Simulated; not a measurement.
# NaI, PBE: a self-consistent calculation at fixed positions

Program: an electronic-structure code (development build), plane waves with its own PAW datasets. The cell is a known structure type with other elements put in, at an estimated volume. It was generated, and needn't be a real material.

## Input

Lengths are in Å, energies in eV and positions fractional. Keys for the starting density, mixing and convergence are left out.

```yaml
crystal:
  lattice:
    - [0.0, 3.322168, 3.322168]
    - [3.322168, 0.0, 3.322168]
    - [3.322168, 3.322168, 0.0]
  atoms:
    - { symbol: Na, position: [0.0, 0.0, 0.0] }
    - { symbol: I, position: [0.5, 0.5, 0.5] }
kpoints:
  mp_grid: { grid: [5, 5, 5], shift: [0.0, 0.0, 0.0] }
magnetization:
  spin_polarized: false
scf:
  occupations: { method: fermi_dirac }
  lower_state_search: "off"
hamiltonian:
  pseudopotentials: { kind: paw }
  xc: pbe
basis:
  ecutwfc: 420
```

## Result

- Free energy: -9001.8758 eV per cell, -4500.9379 eV per atom (its zero depends on the PAW datasets)
- Energy extrapolated to zero smearing: -9001.8758 eV per cell
- Valence electrons: 26
- k-points at the start of the run: 10
- Spin: not polarised

Electrons near each atom are the smooth valence density's integral over a sphere (radii in Å: Na 1.40, I 1.40). The spheres may overlap, only waves up to 11 Å⁻¹ are summed, and the values aren't ionic charges.

| Atom | Electrons |
|---|---|
| Na 1 | 8.17 |
| I 2 | 15.14 |

Long-wave Fourier components of the smooth valence density, as its integral over the cell times exp(-iG·r), in electrons:

| h k l | d, Å | Re | Im |
|---|---|---|---|
| 0 0 1 | 3.836 | -4.98 | 0.00 |
| 0 1 0 | 3.836 | -4.98 | 0.00 |
| 1 0 0 | 3.836 | -4.98 | 0.00 |
| 1 1 1 | 3.836 | -4.98 | 0.00 |
| 0 1 1 | 3.322 | 17.9 | 0.00 |
| 1 0 1 | 3.322 | 17.9 | 0.00 |
| 1 1 0 | 3.322 | 17.9 | 0.00 |
| 0 1 -1 | 2.349 | 13.8 | 0.00 |
| 1 0 -1 | 2.349 | 13.8 | 0.00 |
| 1 1 2 | 2.349 | 13.8 | 0.00 |
| 1 2 1 | 2.349 | 13.8 | 0.00 |
| 1 -1 0 | 2.349 | 13.8 | 0.00 |
| 2 1 1 | 2.349 | 13.8 | 0.00 |
| 0 1 2 | 2.003 | -1.10 | 0.00 |

This state isn't known to be the ground state.
